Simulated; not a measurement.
# S2Ag2Fe2, HSE06: a self-consistent calculation at fixed positions

Program: an electronic-structure code (development build), plane waves with its own PAW datasets. The cell is a known structure type with other elements put in, at an estimated volume. It was generated, and needn't be a real material.

## Input

Lengths are in Å, energies in eV and positions fractional. Keys for the starting density, mixing and convergence are left out.

```yaml
crystal:
  lattice:
    - [1.98701575, 3.25948927, 0.0]
    - [1.98701575, -3.25948927, 0.0]
    - [0.0, 0.0, -7.82081692]
  atoms:
    - { symbol: S, position: [0.8, 0.2, 0.75], spin: 0.0 }
    - { symbol: S, position: [0.2, 0.8, 0.25], spin: 0.0 }
    - { symbol: Ag, position: [0.0, 0.0, 0.0], spin: 0.0 }
    - { symbol: Ag, position: [0.0, 0.0, 0.5], spin: 0.0 }
    - { symbol: Fe, position: [0.46, 0.54, 0.75], spin: 4.0 }
    - { symbol: Fe, position: [0.54, 0.46, 0.25], spin: -4.0 }
kpoints:
  mp_grid: { grid: [3, 3, 1], shift: [0, 0, 0] }
magnetization:
  spin_polarized: true
scf:
  occupations: { method: fermi_dirac, width: 0.096 }
hamiltonian:
  pseudopotentials: { kind: paw }
  xc: hse06
basis:
  ecutwfc: 420
```

## Result

The hybrid ran on the mesh above. Its free energy and density were then corrected to a 5×5×3 mesh, by adding the change that a PBE run showed between the two meshes.

- Free energy: -25950.5897 eV per cell, -4325.0983 eV per atom (its zero depends on the PAW datasets)
- Valence electrons: 82
- k-points at the start of the run: 4
- Spin: collinear
- Total spin moment of the cell: about 0.0 μB

Electrons near each atom are the smooth valence density's integral over a sphere (radii in Å: S 1.32, Ag 1.40, Fe 1.40). The spheres may overlap, only waves up to 11 Å⁻¹ are summed, and the values aren't ionic charges. The spin moments are the program's own, from other spheres that don't overlap.

| Atom | Electrons | Spin moment, μB |
|---|---|---|
| S 1 | 5.80 | 0.05 |
| S 2 | 5.80 | -0.05 |
| Ag 3 | 18.24 | 0.00 |
| Ag 4 | 18.24 | 0.00 |
| Fe 5 | 15.79 | 2.68 |
| Fe 6 | 15.79 | -2.68 |

Long-wave Fourier components of the smooth valence density, as its integral over the cell times exp(-iG·r), in electrons:

| h k l | d, Å | Re | Im |
|---|---|---|---|
| 0 0 2 | 3.910 | -3.66 | 0.00 |
| 0 1 0 | 3.393 | 5.69 | 0.00 |
| 1 0 0 | 3.393 | 5.69 | 0.00 |
| 1 -1 0 | 3.260 | 42.8 | 0.00 |
| 0 1 1 | 3.113 | -0.49 | 0.00 |
| 0 1 -1 | 3.113 | 0.49 | 0.00 |
| 1 0 1 | 3.113 | 0.49 | 0.00 |
| 1 0 -1 | 3.113 | -0.49 | 0.00 |
| 1 -1 1 | 3.009 | -14.2 | 0.00 |
| 1 -1 -1 | 3.009 | 14.2 | 0.00 |
| 0 1 2 | 2.563 | 41.1 | 0.00 |
| 0 1 -2 | 2.563 | 41.1 | 0.00 |
| 1 0 2 | 2.563 | 41.1 | 0.00 |
| 1 0 -2 | 2.563 | 41.1 | 0.00 |

This state isn't known to be the ground state. A hybrid can settle in a wrong state on a partly filled d or f shell, so these values are doubtful.
